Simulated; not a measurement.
# GaCo3, r2SCAN: a self-consistent calculation at fixed positions

Program: an electronic-structure code (development build), plane waves with its own PAW datasets. The cell is a known structure type with other elements put in, then strained and with its atoms displaced. It was generated, and needn't be a real material.

## Input

Lengths are in Å, energies in eV and positions fractional. Keys for the starting density, mixing and convergence are left out.

```yaml
crystal:
  lattice:
    - [3.672166, -0.019586, -0.012012]
    - [-0.019586, 3.626603, -0.02753]
    - [-0.012012, -0.02753, 3.624677]
  atoms:
    - { symbol: Ga, position: [0.006479, 0.013521, 0.99904] }
    - { symbol: Co, position: [0.995194, 0.482697, 0.500436] }
    - { symbol: Co, position: [0.503432, 0.993667, 0.506707] }
    - { symbol: Co, position: [0.479622, 0.503334, 0.013251] }
kpoints:
  mp_grid: { grid: [5, 5, 5], shift: [0.5, 0.0, 0.0] }
magnetization:
  spin_polarized: false
scf:
  occupations: { method: fermi_dirac }
  lower_state_search: "off"
hamiltonian:
  pseudopotentials: { kind: paw }
  xc: r2scan
basis:
  ecutwfc: 500
```

## Result

- Free energy: -19183.6836 eV per cell, -4795.9209 eV per atom (its zero depends on the PAW datasets)
- Energy extrapolated to zero smearing: -19183.5568 eV per cell
- Valence electrons: 64
- k-points at the start of the run: 63
- Spin: not polarised

Electrons near each atom are the smooth valence density's integral over a sphere (radii in Å: Ga 1.40, Co 1.39). The spheres may overlap, only waves up to 11 Å⁻¹ are summed, and the values aren't ionic charges.

| Atom | Electrons |
|---|---|
| Ga 1 | 12.46 |
| Co 2 | 16.86 |
| Co 3 | 16.86 |
| Co 4 | 16.86 |

Long-wave Fourier components of the smooth valence density, as its integral over the cell times exp(-iG·r), in electrons:

| h k l | d, Å | Re | Im |
|---|---|---|---|
| 1 0 0 | 3.672 | -3.67 | -1.47 |
| 0 1 0 | 3.626 | -3.73 | -1.52 |
| 0 0 1 | 3.624 | -3.80 | -0.47 |
| 1 -1 0 | 2.594 | -3.33 | 3.74 |
| 1 0 -1 | 2.588 | -3.00 | -2.98 |
| 0 1 -1 | 2.583 | -3.29 | -1.14 |
| 1 0 1 | 2.571 | -3.25 | -1.87 |
| 1 1 0 | 2.566 | -3.25 | -1.62 |
| 0 1 1 | 2.544 | -3.24 | 1.79 |
| 1 -1 1 | 2.116 | 37.1 | -0.82 |
| 1 1 -1 | 2.110 | 36.8 | 2.95 |
| 1 -1 -1 | 2.103 | 36.7 | 1.62 |
| 1 1 1 | 2.079 | 36.5 | 0.49 |
| 2 0 0 | 1.836 | 32.6 | 1.87 |

This state isn't known to be the ground state.
